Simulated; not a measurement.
# SeRb2Cl5Br, PBE: a self-consistent calculation at fixed positions

Program: an electronic-structure code (development build), plane waves with its own PAW datasets. The cell is a crystal's, with a point defect. It was generated, and needn't be a real material.

## Input

Lengths are in Å, energies in eV and positions fractional. Keys for the starting density, mixing and convergence are left out.

```yaml
crystal:
  lattice:
    - [-0.126072, 5.249175, 5.25766]
    - [5.076758, -0.015978, 5.147566]
    - [5.090075, 5.152398, -0.029295]
  atoms:
    - { symbol: Se, position: [0.94927, 0.007164, 0.052587] }
    - { symbol: Rb, position: [0.271489, 0.234843, 0.227124] }
    - { symbol: Rb, position: [0.756893, 0.746459, 0.760538] }
    - { symbol: Cl, position: [0.785918, 0.224833, 0.239993] }
    - { symbol: Cl, position: [0.237503, 0.760831, 0.223041] }
    - { symbol: Br, position: [0.25282, 0.755765, 0.751696] }
    - { symbol: Cl, position: [0.753025, 0.230545, 0.767168] }
    - { symbol: Cl, position: [0.246876, 0.238813, 0.74811] }
    - { symbol: Cl, position: [0.735232, 0.745033, 0.227282] }
kpoints:
  mp_grid: { grid: [3, 3, 3], shift: [0.5, 0.5, 0.0] }
magnetization:
  spin_polarized: false
scf:
  occupations: { method: cold, width: 0.121 }
  lower_state_search: "off"
hamiltonian:
  pseudopotentials: { kind: paw }
  xc: pbe
basis:
  ecutwfc: 420
```

## Result

- Free energy: -20193.1326 eV per cell, -2243.6814 eV per atom (its zero depends on the PAW datasets)
- Energy extrapolated to zero smearing: -20193.1326 eV per cell
- Valence electrons: 76
- k-points at the start of the run: 14
- Spin: not polarised

Electrons near each atom are the smooth valence density's integral over a sphere (radii in Å: Se 1.40, Rb 1.40, Cl 1.28, Br 1.40). The spheres may overlap, only waves up to 11 Å⁻¹ are summed, and the values aren't ionic charges.

| Atom | Electrons |
|---|---|
| Se 1 | 14.83 |
| Rb 2 | 7.44 |
| Rb 3 | 7.44 |
| Cl 4 | 6.29 |
| Cl 5 | 6.15 |
| Br 6 | 6.02 |
| Cl 7 | 6.14 |
| Cl 8 | 6.10 |
| Cl 9 | 6.12 |

Long-wave Fourier components of the smooth valence density, as its integral over the cell times exp(-iG·r), in electrons:

| h k l | d, Å | Re | Im |
|---|---|---|---|
| 1 0 0 | 6.122 | 14.1 | 4.24 |
| 0 0 1 | 5.972 | 17.6 | -4.25 |
| 0 1 0 | 5.952 | 17.0 | -0.63 |
| 1 1 1 | 5.926 | 13.1 | -0.97 |
| 1 1 0 | 5.215 | 10.6 | 2.85 |
| 1 0 1 | 5.207 | 11.2 | 0.30 |
| 0 1 1 | 5.144 | 11.2 | -5.12 |
| 2 1 1 | 3.713 | 12.6 | -2.25 |
| 1 0 -1 | 3.712 | 11.4 | 7.39 |
| 1 -1 0 | 3.700 | 13.4 | 4.30 |
| 0 1 -1 | 3.658 | 12.4 | 4.12 |
| 1 1 2 | 3.621 | 12.6 | -2.71 |
| 1 2 1 | 3.615 | 13.8 | -1.86 |
| 2 1 0 | 3.184 | 10.9 | 6.59 |

This state isn't known to be the ground state.
